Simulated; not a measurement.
# Os4Si4Ce2, PBE: a self-consistent calculation at fixed positions

Program: an electronic-structure code (development build), plane waves with its own PAW datasets. The cell is a slab in vacuum. It was generated, and needn't be a real material.

## Input

Lengths are in Å, energies in eV and positions fractional. Keys for the starting density, mixing and convergence are left out.

```yaml
crystal:
  lattice:
    - [5.816221, 0.0, 0.0]
    - [1.27802, -3.910741, 0.0]
    - [0.0, 0.0, 15.587005]
  atoms:
    - { symbol: Os, position: [0.753192, 0.106036, 0.208338] }
    - { symbol: Os, position: [0.067956, 0.966901, 0.473484] }
    - { symbol: Os, position: [0.600076, 0.664572, 0.096456] }
    - { symbol: Os, position: [0.88188, 0.502507, 0.341466] }
    - { symbol: Si, position: [0.388456, 0.271494, 0.118707] }
    - { symbol: Si, position: [0.691909, 0.130922, 0.370298] }
    - { symbol: Si, position: [0.963346, 0.461366, 0.174728] }
    - { symbol: Si, position: [0.248357, 0.277647, 0.436649] }
    - { symbol: Ce, position: [0.019356, 0.986625, 0.036637] }
    - { symbol: Ce, position: [0.358042, 0.743458, 0.300824] }
kpoints:
  mp_grid: { grid: [3, 5, 1], shift: [0.0, 0.0, 0.0] }
magnetization:
  spin_polarized: false
scf:
  occupations: { method: fermi_dirac }
  lower_state_search: "off"
hamiltonian:
  pseudopotentials: { kind: paw }
  xc: pbe
basis:
  ecutwfc: 420
```

## Result

- Free energy: -61229.8980 eV per cell, -6122.9898 eV per atom (its zero depends on the PAW datasets)
- Energy extrapolated to zero smearing: -61229.6297 eV per cell
- Valence electrons: 104
- k-points at the start of the run: 8
- Spin: not polarised

Electrons near each atom are the smooth valence density's integral over a sphere (radii in Å: Os 1.40, Si 1.40, Ce 1.40). The spheres may overlap, only waves up to 11 Å⁻¹ are summed, and the values aren't ionic charges.

| Atom | Electrons |
|---|---|
| Os 1 | 15.05 |
| Os 2 | 14.95 |
| Os 3 | 14.97 |
| Os 4 | 15.00 |
| Si 5 | 3.78 |
| Si 6 | 3.95 |
| Si 7 | 4.04 |
| Si 8 | 4.33 |
| Ce 9 | 9.35 |
| Ce 10 | 9.35 |

Long-wave Fourier components of the smooth valence density, as its integral over the cell times exp(-iG·r), in electrons:

| h k l | d, Å | Re | Im |
|---|---|---|---|
| 0 0 1 | 15.587 | -1.10 | -63.7 |
| 0 0 2 | 7.793 | 1.70 | -1.86 |
| 1 0 0 | 5.529 | 14.0 | 15.7 |
| 1 0 1 | 5.210 | 1.60 | 9.64 |
| 1 0 -1 | 5.210 | -33.1 | 12.8 |
| 0 0 3 | 5.196 | -0.82 | -18.4 |
| 1 0 2 | 4.509 | 20.6 | -0.62 |
| 1 0 -2 | 4.509 | 3.53 | -28.6 |
| 0 1 0 | 3.911 | 7.80 | 6.72 |
| 0 0 4 | 3.897 | -0.17 | -7.54 |
| 1 1 0 | 3.797 | 16.4 | -14.1 |
| 0 1 1 | 3.793 | -0.17 | 5.31 |
| 0 1 -1 | 3.793 | -4.63 | 1.31 |
| 1 0 3 | 3.786 | -0.57 | -2.50 |

This state isn't known to be the ground state.
